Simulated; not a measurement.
# TbCr2Si2, a composed functional: a self-consistent calculation at fixed positions

Program: an electronic-structure code (development build), plane waves with its own PAW datasets. The cell is a known structure type with other elements put in, then strained and with its atoms displaced. It was generated, and needn't be a real material.

## Input

Lengths are in Å, energies in eV and positions fractional. Keys for the starting density, mixing and convergence are left out.

```yaml
crystal:
  lattice:
    - [4.160282, -0.018217, -0.005731]
    - [-2.095917, 3.616009, 0.000484]
    - [-0.009007, -0.004321, 6.519202]
  atoms:
    - { symbol: Tb, position: [0.011363, 0.99648, 0.989861] }
    - { symbol: Cr, position: [0.349555, 0.617656, 0.664788] }
    - { symbol: Cr, position: [0.680924, 0.347294, 0.329763] }
    - { symbol: Si, position: [0.383275, 0.725476, 0.275664] }
    - { symbol: Si, position: [0.643251, 0.316107, 0.751035] }
kpoints:
  mp_grid: { grid: [5, 5, 3], shift: [0.5, 0.5, 0.5] }
magnetization:
  spin_polarized: false
scf:
  occupations: { method: fermi_dirac }
  lower_state_search: "off"
hamiltonian:
  pseudopotentials: { kind: paw }
  xc: { exchange: { rpw86: 0.66, pbe: 0.34 }, correlation: pbesol }
basis:
  ecutwfc: 420
```

## Result

- Free energy: -18078.7108 eV per cell, -3615.7422 eV per atom (its zero depends on the PAW datasets)
- Energy extrapolated to zero smearing: -18078.2887 eV per cell
- Valence electrons: 55
- k-points at the start of the run: 38
- Spin: not polarised

Electrons near each atom are the smooth valence density's integral over a sphere (radii in Å: Tb 1.40, Cr 1.40, Si 1.40). The spheres may overlap, only waves up to 11 Å⁻¹ are summed, and the values aren't ionic charges.

| Atom | Electrons |
|---|---|
| Tb 1 | 16.94 |
| Cr 2 | 13.33 |
| Cr 3 | 13.29 |
| Si 4 | 3.57 |
| Si 5 | 3.60 |

Long-wave Fourier components of the smooth valence density, as its integral over the cell times exp(-iG·r), in electrons:

| h k l | d, Å | Re | Im |
|---|---|---|---|
| 0 0 1 | 6.519 | 3.65 | 0.90 |
| 1 -1 0 | 3.618 | 5.04 | 0.02 |
| 0 1 0 | 3.607 | -1.48 | -1.11 |
| 1 0 0 | 3.590 | 0.27 | 0.26 |
| 0 0 2 | 3.260 | -0.58 | 1.72 |
| 1 -1 -1 | 3.166 | 28.4 | -6.45 |
| 1 -1 1 | 3.161 | 1.58 | 2.06 |
| 0 1 -1 | 3.158 | 28.5 | 1.41 |
| 0 1 1 | 3.154 | 8.19 | -0.36 |
| 1 0 -1 | 3.149 | 4.27 | -0.52 |
| 1 0 1 | 3.141 | 29.6 | -1.32 |
| 1 -1 -2 | 2.424 | -0.06 | 0.53 |
| 0 1 -2 | 2.420 | 5.12 | -1.37 |
| 1 -1 2 | 2.420 | 25.1 | -2.38 |

This state isn't known to be the ground state.
